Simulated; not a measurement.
# KScRh2, PBE: a self-consistent calculation at fixed positions

Program: an electronic-structure code (development build), plane waves with its own PAW datasets. The cell is a known structure type with other elements put in, at an estimated volume. It was generated, and needn't be a real material.

## Input

Lengths are in Å, energies in eV and positions fractional. Keys for the starting density, mixing and convergence are left out.

```yaml
crystal:
  lattice:
    - [3.869797, 0.0, 0.0]
    - [-1.934898, 3.351343, 0.0]
    - [-1.934898, 1.117114, 6.885346]
  atoms:
    - { symbol: K, position: [0.0, 0.0, 0.0] }
    - { symbol: Sc, position: [0.5, 0.5, 0.5] }
    - { symbol: Rh, position: [0.2401, 0.7599, 0.7203] }
    - { symbol: Rh, position: [0.7599, 0.2401, 0.2797] }
kpoints:
  mp_grid: { grid: [5, 5, 3], shift: [0.5, 0.5, 0.5] }
magnetization:
  spin_polarized: false
scf:
  occupations: { method: fermi_dirac }
  lower_state_search: "off"
hamiltonian:
  pseudopotentials: { kind: paw }
  xc: pbe
basis:
  ecutwfc: 420
```

## Result

- Free energy: -16477.6103 eV per cell, -4119.4026 eV per atom (its zero depends on the PAW datasets)
- Energy extrapolated to zero smearing: -16477.5492 eV per cell
- Valence electrons: 54
- k-points at the start of the run: 24
- Spin: not polarised

Electrons near each atom are the smooth valence density's integral over a sphere (radii in Å: K 1.40, Sc 1.40, Rh 1.40). The spheres may overlap, only waves up to 11 Å⁻¹ are summed, and the values aren't ionic charges.

| Atom | Electrons |
|---|---|
| K 1 | 8.01 |
| Sc 2 | 9.64 |
| Rh 3 | 16.12 |
| Rh 4 | 16.12 |

Long-wave Fourier components of the smooth valence density, as its integral over the cell times exp(-iG·r), in electrons:

| h k l | d, Å | Re | Im |
|---|---|---|---|
| 0 0 1 | 6.885 | -7.64 | 0.00 |
| 0 0 2 | 3.443 | -9.57 | 0.00 |
| 1 0 0 | 3.308 | 0.13 | 0.00 |
| 1 -1 -1 | 3.308 | 0.13 | 0.00 |
| 0 1 0 | 3.308 | 0.13 | 0.00 |
| 1 -1 0 | 3.188 | -10.5 | 0.00 |
| 1 0 -1 | 3.188 | -10.5 | 0.00 |
| 0 1 1 | 3.188 | -10.5 | 0.00 |
| 0 1 -1 | 2.811 | 30.3 | 0.00 |
| 1 0 1 | 2.811 | 30.3 | 0.00 |
| 1 -1 -2 | 2.811 | 30.3 | 0.00 |
| 0 1 2 | 2.603 | 4.67 | 0.00 |
| 1 0 -2 | 2.603 | 4.67 | 0.00 |
| 1 -1 1 | 2.603 | 4.68 | 0.00 |

This state isn't known to be the ground state.
